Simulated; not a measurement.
# SbCl3Zr, r2SCAN: a self-consistent calculation at fixed positions

Program: an electronic-structure code (development build), plane waves with its own PAW datasets. The cell is a known structure type with other elements put in, at an estimated volume. It was generated, and needn't be a real material.

## Input

Lengths are in Å, energies in eV and positions fractional. Keys for the starting density, mixing and convergence are left out.

```yaml
crystal:
  lattice:
    - [3.573299, 3.577545, 0.0]
    - [3.573299, -3.577545, 0.0]
    - [0.0, 0.0, -5.015965]
  atoms:
    - { symbol: Sb, position: [0.0, 0.0, 0.0] }
    - { symbol: Cl, position: [0.482, 0.038, 0.5] }
    - { symbol: Cl, position: [0.962, 0.518, 0.5] }
    - { symbol: Cl, position: [0.48, 0.52, 0.0] }
    - { symbol: Zr, position: [0.469, 0.531, 0.5] }
kpoints:
  mp_grid: { grid: [4, 4, 4], shift: [0.0, 0.0, 0.0] }
magnetization:
  spin_polarized: false
scf:
  occupations: { method: fermi_dirac }
  lower_state_search: "off"
hamiltonian:
  pseudopotentials: { kind: paw }
  xc: r2scan
basis:
  ecutwfc: 500
```

## Result

- Free energy: -13948.5695 eV per cell, -2789.7139 eV per atom (its zero depends on the PAW datasets)
- Energy extrapolated to zero smearing: -13948.4410 eV per cell
- Valence electrons: 48
- k-points at the start of the run: 21
- Spin: not polarised

Electrons near each atom are the smooth valence density's integral over a sphere (radii in Å: Sb 1.40, Cl 1.28, Zr 1.40). The spheres may overlap, only waves up to 11 Å⁻¹ are summed, and the values aren't ionic charges.

| Atom | Electrons |
|---|---|
| Sb 1 | 12.83 |
| Cl 2 | 6.29 |
| Cl 3 | 6.29 |
| Cl 4 | 6.30 |
| Zr 5 | 9.96 |

Long-wave Fourier components of the smooth valence density, as its integral over the cell times exp(-iG·r), in electrons:

| h k l | d, Å | Re | Im |
|---|---|---|---|
| 0 1 0 | 5.056 | -2.10 | 1.69 |
| 1 0 0 | 5.056 | -2.10 | -1.69 |
| 0 0 1 | 5.016 | -2.17 | 0.00 |
| 1 -1 0 | 3.578 | 12.5 | 0.70 |
| 1 1 0 | 3.573 | 12.7 | 0.00 |
| 0 1 1 | 3.561 | 12.6 | -0.26 |
| 0 1 -1 | 3.561 | 12.6 | -0.26 |
| 1 0 1 | 3.561 | 12.6 | 0.26 |
| 1 0 -1 | 3.561 | 12.6 | 0.26 |
| 1 -1 1 | 2.913 | 12.9 | 1.02 |
| 1 -1 -1 | 2.913 | 12.9 | 1.02 |
| 1 1 1 | 2.910 | 12.9 | 0.00 |
| 1 1 -1 | 2.910 | 12.9 | 0.00 |
| 0 2 0 | 2.528 | 19.4 | -4.24 |

This state isn't known to be the ground state.
